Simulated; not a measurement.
# BiKS2, B3LYP: a self-consistent calculation at fixed positions

Program: an electronic-structure code (development build), plane waves with its own PAW datasets. The cell is strained, with displaced atoms. It was generated, and needn't be a real material.

## Input

Lengths are in Å, energies in eV and positions fractional. Keys for the starting density, mixing and convergence are left out.

```yaml
crystal:
  lattice:
    - [2.017396, 3.565189, 0.076288]
    - [-2.073014, 3.5973, 0.102203]
    - [-0.02768, -2.203709, 7.516804]
  atoms:
    - { symbol: Bi, position: [0.079038, 0.856639, 0.988847] }
    - { symbol: K, position: [0.511516, 0.54072, 0.515877] }
    - { symbol: S, position: [0.750764, 0.755139, 0.202408] }
    - { symbol: S, position: [0.179498, 0.364549, 0.780119] }
kpoints:
  mp_grid: { grid: [3, 3, 2], shift: [0, 0, 0] }
magnetization:
  spin_polarized: false
scf:
  occupations: { method: fermi_dirac }
hamiltonian:
  pseudopotentials: { kind: paw }
  xc: b3lyp
basis:
  ecutwfc: 420
```

## Result

The hybrid ran on the mesh above. Its free energy and density were then corrected to a 5×5×3 mesh, by adding the change that a BLYP run showed between the two meshes.

- Free energy: -15771.7087 eV per cell, -3942.9272 eV per atom (its zero depends on the PAW datasets)
- Valence electrons: 36
- k-points at the start of the run: 10
- Spin: not polarised

Electrons near each atom are the smooth valence density's integral over a sphere (radii in Å: Bi 1.40, K 1.40, S 1.32). The spheres may overlap, only waves up to 11 Å⁻¹ are summed, and the values aren't ionic charges.

| Atom | Electrons |
|---|---|
| Bi 1 | 12.88 |
| K 2 | 7.86 |
| S 3 | 5.32 |
| S 4 | 5.55 |

Long-wave Fourier components of the smooth valence density, as the integral over the cell of the density times exp(-iG·r), in electrons:

| h k l | d, Å | Re | Im |
|---|---|---|---|
| 0 0 1 | 7.569 | 7.89 | 1.83 |
| 0 0 2 | 3.784 | 8.81 | -0.57 |
| 0 1 0 | 3.550 | -2.10 | 9.34 |
| 1 1 -1 | 3.508 | 2.20 | 4.35 |
| 1 0 0 | 3.493 | 3.77 | -3.52 |
| 1 1 0 | 3.461 | 7.07 | 2.73 |
| 0 1 -1 | 3.376 | 5.75 | 8.28 |
| 1 0 -1 | 3.356 | 7.32 | -5.47 |
| 0 1 1 | 3.073 | 13.8 | 3.16 |
| 1 0 1 | 3.015 | 17.5 | -2.63 |
| 1 1 -2 | 2.962 | 17.3 | -0.01 |
| 1 1 1 | 2.880 | 0.49 | 5.56 |
| 1 0 -2 | 2.767 | -1.83 | -5.19 |
| 0 1 -2 | 2.762 | 0.04 | 5.55 |

This state isn't known to be the ground state.
